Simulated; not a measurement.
# Sn2Al2Sr3, PBE with spin-orbit coupling: a self-consistent calculation at fixed positions

Program: an electronic-structure code (development build), plane waves with its own PAW datasets. The cell matches entry 7222228 of the Crystallography Open Database, at 1.011 times its volume per atom.

## Input

Lengths are in Å, energies in eV and positions fractional. Keys for the starting density, mixing and convergence are left out.

```yaml
crystal:
  lattice:
    - [0.0, 0.0, 4.961442]
    - [4.480752, 0.0, 0.0]
    - [2.240376, 9.932418, -2.480721]
  atoms:
    - { symbol: Sn, position: [0.3584, 0.6416, 0.7168] }
    - { symbol: Sn, position: [0.6416, 0.3584, 0.2832] }
    - { symbol: Al, position: [0.4351, 0.0649, 0.8702] }
    - { symbol: Al, position: [0.5649, 0.9351, 0.1298] }
    - { symbol: Sr, position: [0.0, 0.5, 0.0] }
    - { symbol: Sr, position: [0.1832, 0.8168, 0.3664] }
    - { symbol: Sr, position: [0.8168, 0.1832, 0.6336] }
kpoints:
  mp_grid: { grid: [4, 4, 2], shift: [0.5, 0.0, 0.5] }
magnetization:
  noncollinear: true
  spin_orbit: true
scf:
  occupations: { method: fermi_dirac }
hamiltonian:
  pseudopotentials: { kind: paw_fr }
  xc: pbe
basis:
  ecutwfc: 420
```

## Result

- Free energy: -23765.8207 eV per cell, -3395.1172 eV per atom (its zero depends on the PAW datasets)
- Energy extrapolated to zero smearing: -23765.7793 eV per cell
- Valence electrons: 64
- k-points at the start of the run: 16
- Spin: spinor wavefunctions, with every site's spin moment under 0.01 μB

Electrons near each atom are the smooth valence density's integral over a sphere (radii in Å: Sn 1.40, Al 1.40, Sr 1.40). The spheres may overlap, only waves up to 11 Å⁻¹ are summed, and the values aren't ionic charges.

| Atom | Electrons |
|---|---|
| Sn 1 | 12.38 |
| Sn 2 | 12.38 |
| Al 3 | 2.05 |
| Al 4 | 2.05 |
| Sr 5 | 7.99 |
| Sr 6 | 8.02 |
| Sr 7 | 8.02 |

Long-wave Fourier components of the smooth valence density, as its integral over the cell times exp(-iG·r), in electrons:

| h k l | d, Å | Re | Im |
|---|---|---|---|
| 0 0 1 | 9.932 | -4.91 | 0.00 |
| 0 0 2 | 4.966 | -15.3 | 0.00 |
| 1 0 0 | 4.814 | -4.30 | 0.00 |
| 1 0 -1 | 4.814 | -4.30 | 0.00 |
| 0 1 0 | 4.371 | -11.9 | 0.00 |
| 0 1 1 | 4.371 | -11.9 | 0.00 |
| 1 0 1 | 3.970 | 11.7 | 0.00 |
| 1 0 -2 | 3.970 | 11.7 | 0.00 |
| 0 1 2 | 3.711 | 1.45 | 0.00 |
| 0 1 -1 | 3.711 | 1.45 | 0.00 |
| 1 1 0 | 3.325 | 21.5 | 0.00 |
| 1 -1 -1 | 3.325 | 21.5 | 0.00 |
| 0 0 3 | 3.311 | 23.0 | 0.00 |
| 1 1 1 | 3.153 | -15.8 | 0.00 |

This state isn't known to be the ground state.
